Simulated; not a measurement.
# Bi4Sm2V2, PBE: a self-consistent calculation at fixed positions

Program: an electronic-structure code (development build), plane waves with its own PAW datasets. The cell is a known structure type with other elements put in, then strained and with its atoms displaced. It was generated, and needn't be a real material.

## Input

Lengths are in Å, energies in eV and positions fractional. Keys for the starting density, mixing and convergence are left out.

```yaml
crystal:
  lattice:
    - [4.434643, 0.049028, 0.129591]
    - [0.049028, 4.707076, 0.049496]
    - [0.274651, 0.1049, 9.91484]
  atoms:
    - { symbol: Bi, position: [0.335293, 0.262732, 0.786339] }
    - { symbol: Bi, position: [0.688005, 0.752958, 0.180349] }
    - { symbol: Sm, position: [0.72235, 0.792391, 0.757778] }
    - { symbol: Sm, position: [0.230947, 0.311424, 0.267417] }
    - { symbol: Bi, position: [0.740685, 0.253703, 0.470842] }
    - { symbol: Bi, position: [0.146599, 0.75275, 0.521601] }
    - { symbol: V, position: [0.731076, 0.323108, 0.015022] }
    - { symbol: V, position: [0.255761, 0.816809, 0.99428] }
kpoints:
  mp_grid: { grid: [4, 4, 2], shift: [0.0, 0.5, 0.5] }
magnetization:
  spin_polarized: false
scf:
  occupations: { method: fermi_dirac }
  lower_state_search: "off"
hamiltonian:
  pseudopotentials: { kind: paw }
  xc: pbe
basis:
  ecutwfc: 420
```

## Result

- Free energy: -71890.4453 eV per cell, -8986.3057 eV per atom (its zero depends on the PAW datasets)
- Energy extrapolated to zero smearing: -71889.6617 eV per cell
- Valence electrons: 118
- k-points at the start of the run: 16
- Spin: not polarised

Electrons near each atom are the smooth valence density's integral over a sphere (radii in Å: Bi 1.40, Sm 1.40, V 1.40). The spheres may overlap, only waves up to 11 Å⁻¹ are summed, and the values aren't ionic charges.

| Atom | Electrons |
|---|---|
| Bi 1 | 13.00 |
| Bi 2 | 13.05 |
| Sm 3 | 13.86 |
| Sm 4 | 13.81 |
| Bi 5 | 12.99 |
| Bi 6 | 12.96 |
| V 7 | 11.85 |
| V 8 | 11.83 |

Long-wave Fourier components of the smooth valence density, as its integral over the cell times exp(-iG·r), in electrons:

| h k l | d, Å | Re | Im |
|---|---|---|---|
| 0 0 1 | 9.901 | 5.30 | -0.35 |
| 0 0 2 | 4.950 | 1.24 | -0.07 |
| 0 1 0 | 4.705 | -2.52 | 0.68 |
| 1 0 0 | 4.429 | -6.05 | 2.74 |
| 0 1 1 | 4.284 | -5.88 | 10.9 |
| 0 1 -1 | 4.217 | 6.23 | -2.99 |
| 1 0 1 | 4.131 | -10.6 | -2.10 |
| 1 0 -1 | 3.960 | -9.90 | 5.35 |
| 0 1 2 | 3.446 | 16.7 | 2.20 |
| 1 0 2 | 3.397 | 18.3 | 1.92 |
| 0 1 -2 | 3.377 | -14.0 | 2.32 |
| 0 0 3 | 3.300 | -10.3 | -7.60 |
| 1 1 0 | 3.259 | -1.70 | 3.77 |
| 1 0 -2 | 3.212 | 1.85 | 3.38 |

This state isn't known to be the ground state.
